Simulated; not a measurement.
# As4Pt2O8, a composed functional: a self-consistent calculation at fixed positions

Program: an electronic-structure code (development build), plane waves with its own PAW datasets. The cell is a known structure type with other elements put in, then strained and with its atoms displaced. It was generated, and needn't be a real material.

## Input

Lengths are in Å, energies in eV and positions fractional. Keys for the starting density, mixing and convergence are left out.

```yaml
crystal:
  lattice:
    - [-0.022954, 0.038727, 5.490125]
    - [4.078595, -4.091986, 2.700057]
    - [4.07583, 4.066267, -2.733554]
  atoms:
    - { symbol: As, position: [0.323997, 0.858779, 0.49424] }
    - { symbol: As, position: [0.175585, 0.495304, 0.855423] }
    - { symbol: As, position: [0.682681, 0.144559, 0.501737] }
    - { symbol: As, position: [0.815791, 0.491554, 0.151044] }
    - { symbol: Pt, position: [0.165907, 0.987009, 0.992772] }
    - { symbol: Pt, position: [0.637525, 0.020359, 0.985876] }
    - { symbol: O, position: [0.24203, 0.113144, 0.299581] }
    - { symbol: O, position: [0.359226, 0.685282, 0.114446] }
    - { symbol: O, position: [0.031819, 0.890804, 0.675365] }
    - { symbol: O, position: [0.937569, 0.313096, 0.883845] }
    - { symbol: O, position: [0.753753, 0.665283, 0.881251] }
    - { symbol: O, position: [0.871994, 0.873631, 0.289019] }
    - { symbol: O, position: [0.554261, 0.308861, 0.109403] }
    - { symbol: O, position: [0.418652, 0.138838, 0.679073] }
kpoints:
  mp_grid: { grid: [4, 3, 3], shift: [0.5, 0.0, 0.5] }
magnetization:
  spin_polarized: false
scf:
  occupations: { method: fermi_dirac }
  lower_state_search: "off"
hamiltonian:
  pseudopotentials: { kind: paw }
  xc:
    exchange: { pbe: { weight: 1.0, kappa: 1.154, mu: 0.1537 } }
    correlation: { pbe: { weight: 1.0, beta: 0.0742 } }
basis:
  ecutwfc: 420
```

## Result

- Free energy: -48611.0041 eV per cell, -3472.2146 eV per atom (its zero depends on the PAW datasets)
- Energy extrapolated to zero smearing: -48610.9307 eV per cell
- Valence electrons: 144
- k-points at the start of the run: 18
- Spin: not polarised

Electrons near each atom are the smooth valence density's integral over a sphere (radii in Å: As 1.40, Pt 1.40, O 0.95). The spheres may overlap, only waves up to 11 Å⁻¹ are summed, and the values aren't ionic charges.

| Atom | Electrons |
|---|---|
| As 1 | 13.84 |
| As 2 | 13.95 |
| As 3 | 13.88 |
| As 4 | 13.88 |
| Pt 5 | 17.89 |
| Pt 6 | 17.88 |
| O 7 | 5.68 |
| O 8 | 5.70 |
| O 9 | 5.69 |
| O 10 | 5.64 |
| O 11 | 5.59 |
| O 12 | 5.62 |
| O 13 | 5.78 |
| O 14 | 5.68 |

Long-wave Fourier components of the smooth valence density, as its integral over the cell times exp(-iG·r), in electrons:

| h k l | d, Å | Re | Im |
|---|---|---|---|
| 0 1 0 | 5.799 | 27.8 | -2.71 |
| 0 0 1 | 5.763 | 29.0 | 1.02 |
| 1 0 0 | 4.591 | -0.93 | -1.03 |
| 1 0 -1 | 4.571 | -1.46 | -1.30 |
| 1 1 0 | 4.537 | 1.10 | -0.66 |
| 1 1 -1 | 4.532 | 2.36 | 1.96 |
| 0 1 -1 | 4.098 | -14.6 | -1.67 |
| 0 1 1 | 4.077 | -11.6 | -0.46 |
| 1 -1 0 | 3.075 | -23.4 | -13.0 |
| 1 -1 -1 | 3.064 | 18.4 | 5.94 |
| 1 0 1 | 3.053 | 18.7 | 8.06 |
| 1 0 -2 | 3.036 | -24.2 | -10.5 |
| 1 1 1 | 3.033 | -21.7 | -10.5 |
| 1 2 -1 | 3.029 | -18.8 | -9.40 |

This state isn't known to be the ground state.
